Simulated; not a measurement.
# La4Se3O4, LDA: a self-consistent calculation at fixed positions

Program: an electronic-structure code (development build), plane waves with its own PAW datasets. The cell matches entry 4305043 of the Crystallography Open Database, at 0.971 times its volume per atom.

## Input

Lengths are in Å, energies in eV and positions fractional. Keys for the starting density, mixing and convergence are left out.

```yaml
crystal:
  lattice:
    - [-8.49682219, 0.0, 0.0]
    - [0.0, -2.02749544, 6.51909309]
    - [0.0, 2.02749544, 6.51909309]
  atoms:
    - { symbol: La, position: [0.0, 1.0e-05, 1.0e-05] }
    - { symbol: La, position: [0.5, 0.01807, 0.01807] }
    - { symbol: La, position: [0.76359, 0.6856, 0.6856] }
    - { symbol: La, position: [0.23641, 0.6856, 0.6856] }
    - { symbol: Se, position: [0.6431, 0.35729, 0.35729] }
    - { symbol: Se, position: [0.3569, 0.35729, 0.35729] }
    - { symbol: Se, position: [0.0, 0.31153, 0.31153] }
    - { symbol: O, position: [0.7562, 0.0897, 0.0897] }
    - { symbol: O, position: [0.2438, 0.0897, 0.0897] }
    - { symbol: O, position: [0.0, 0.5871, 0.5871] }
    - { symbol: O, position: [0.5, 0.6169, 0.6169] }
kpoints:
  mp_grid: { grid: [2, 5, 5], shift: [0.0, 0.0, 0.0] }
magnetization:
  spin_polarized: false
scf:
  occupations: { method: fermi_dirac }
  lower_state_search: "off"
hamiltonian:
  pseudopotentials: { kind: paw }
  xc: lda
basis:
  ecutwfc: 420
```

## Result

- Free energy: -42697.2331 eV per cell, -3881.5666 eV per atom (its zero depends on the PAW datasets)
- Energy extrapolated to zero smearing: -42697.2330 eV per cell
- Valence electrons: 116
- k-points at the start of the run: 18
- Spin: not polarised

Electrons near each atom are the smooth valence density's integral over a sphere (radii in Å: La 1.40, Se 1.40, O 0.95). The spheres may overlap, only waves up to 11 Å⁻¹ are summed, and the values aren't ionic charges.

| Atom | Electrons |
|---|---|
| La 1 | 8.30 |
| La 2 | 8.33 |
| La 3 | 8.29 |
| La 4 | 8.29 |
| Se 5 | 15.05 |
| Se 6 | 15.05 |
| Se 7 | 15.05 |
| O 8 | 5.68 |
| O 9 | 5.68 |
| O 10 | 5.70 |
| O 11 | 5.66 |

Long-wave Fourier components of the smooth valence density, as its integral over the cell times exp(-iG·r), in electrons:

| h k l | d, Å | Re | Im |
|---|---|---|---|
| 1 0 0 | 8.497 | -1.60 | 0.00 |
| 0 1 1 | 6.519 | -3.73 | 3.21 |
| 1 1 1 | 5.172 | -4.75 | -6.16 |
| 1 -1 -1 | 5.172 | -4.75 | 6.16 |
| 2 0 0 | 4.248 | 7.45 | 0.00 |
| 0 0 1 | 3.872 | -12.9 | -20.7 |
| 0 1 0 | 3.872 | -12.9 | -20.7 |
| 2 1 1 | 3.559 | 8.46 | 8.99 |
| 2 -1 -1 | 3.559 | 8.46 | -8.99 |
| 1 0 1 | 3.523 | 4.19 | 0.89 |
| 1 0 -1 | 3.523 | 4.19 | -0.89 |
| 1 1 0 | 3.523 | 4.19 | 0.89 |
| 1 -1 0 | 3.523 | 4.19 | -0.89 |
| 0 2 2 | 3.260 | -25.5 | -26.4 |

This state isn't known to be the ground state.
